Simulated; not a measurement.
# Rh3F9, a composed functional: a self-consistent calculation at fixed positions

Program: an electronic-structure code (development build), plane waves with its own PAW datasets. The cell is a slab in vacuum. It was generated, and needn't be a real material.

## Input

Lengths are in Å, energies in eV and positions fractional. Keys for the starting density, mixing and convergence are left out.

```yaml
crystal:
  lattice:
    - [6.638616, 0.0, 0.0]
    - [0.060393, -4.752887, 0.0]
    - [0.0, 0.0, 19.98900806]
  atoms:
    - { symbol: Rh, position: [0.986846, 0.262507, 0.50223445] }
    - { symbol: Rh, position: [0.681208, 0.734791, 0.57095154] }
    - { symbol: Rh, position: [0.316278, 0.754175, 0.4280735] }
    - { symbol: F, position: [0.514309, 0.061628, 0.42773238] }
    - { symbol: F, position: [0.489345, 0.088639, 0.55468712] }
    - { symbol: F, position: [0.491303, 0.545734, 0.50325234] }
    - { symbol: F, position: [0.19374, 0.01773, 0.53476485] }
    - { symbol: F, position: [0.179945, 0.4858, 0.54492191] }
    - { symbol: F, position: [0.178926, 0.244915, 0.42523371] }
    - { symbol: F, position: [0.835794, 0.463625, 0.46464425] }
    - { symbol: F, position: [0.818882, 0.243859, 0.57476629] }
    - { symbol: F, position: [0.846104, 0.99054, 0.46727953] }
kpoints:
  mp_grid: { grid: [3, 4, 1], shift: [0.5, 0.0, 0.0] }
magnetization:
  spin_polarized: false
scf:
  occupations: { method: fermi_dirac }
  lower_state_search: "off"
hamiltonian:
  pseudopotentials: { kind: paw }
  xc:
    exchange: { pbe: { weight: 1.0, kappa: 0.798, mu: 0.151 } }
    correlation: pbe
efield:
  axis: 3
  dipole_correction: true
basis:
  ecutwfc: 420
```

## Result

- Free energy: -26250.7059 eV per cell, -2187.5588 eV per atom (its zero depends on the PAW datasets)
- Energy extrapolated to zero smearing: -26250.3912 eV per cell
- Valence electrons: 114
- k-points at the start of the run: 7
- Spin: not polarised

Electrons near each atom are the smooth valence density's integral over a sphere (radii in Å: Rh 1.40, F 0.96). The spheres may overlap, only waves up to 11 Å⁻¹ are summed, and the values aren't ionic charges.

| Atom | Electrons |
|---|---|
| Rh 1 | 18.80 |
| Rh 2 | 15.64 |
| Rh 3 | 15.67 |
| F 4 | 6.57 |
| F 5 | 6.53 |
| F 6 | 6.58 |
| F 7 | 6.65 |
| F 8 | 6.67 |
| F 9 | 6.64 |
| F 10 | 7.02 |
| F 11 | 6.71 |
| F 12 | 6.76 |

Long-wave Fourier components of the smooth valence density, as the integral over the cell of the density times exp(-iG·r), in electrons:

| h k l | d, Å | Re | Im |
|---|---|---|---|
| 0 0 1 | 19.989 | -106 | 0.07 |
| 0 0 2 | 9.995 | 85.1 | -0.46 |
| 0 0 3 | 6.663 | -55.8 | 1.32 |
| 1 0 0 | 6.638 | 0.45 | -0.25 |
| 1 0 1 | 6.300 | -13.0 | 0.52 |
| 1 0 -1 | 6.300 | 9.49 | -0.32 |
| 1 0 2 | 5.530 | 24.1 | -0.19 |
| 1 0 -2 | 5.530 | -13.5 | 0.79 |
| 0 0 4 | 4.997 | 25.0 | -2.58 |
| 0 1 0 | 4.753 | 3.94 | -5.34 |
| 1 0 3 | 4.703 | -30.1 | -0.89 |
| 1 0 -3 | 4.703 | 10.3 | -0.85 |
| 0 1 1 | 4.624 | -2.79 | 4.13 |
| 0 1 -1 | 4.624 | -3.54 | 8.06 |

This state isn't known to be the ground state.
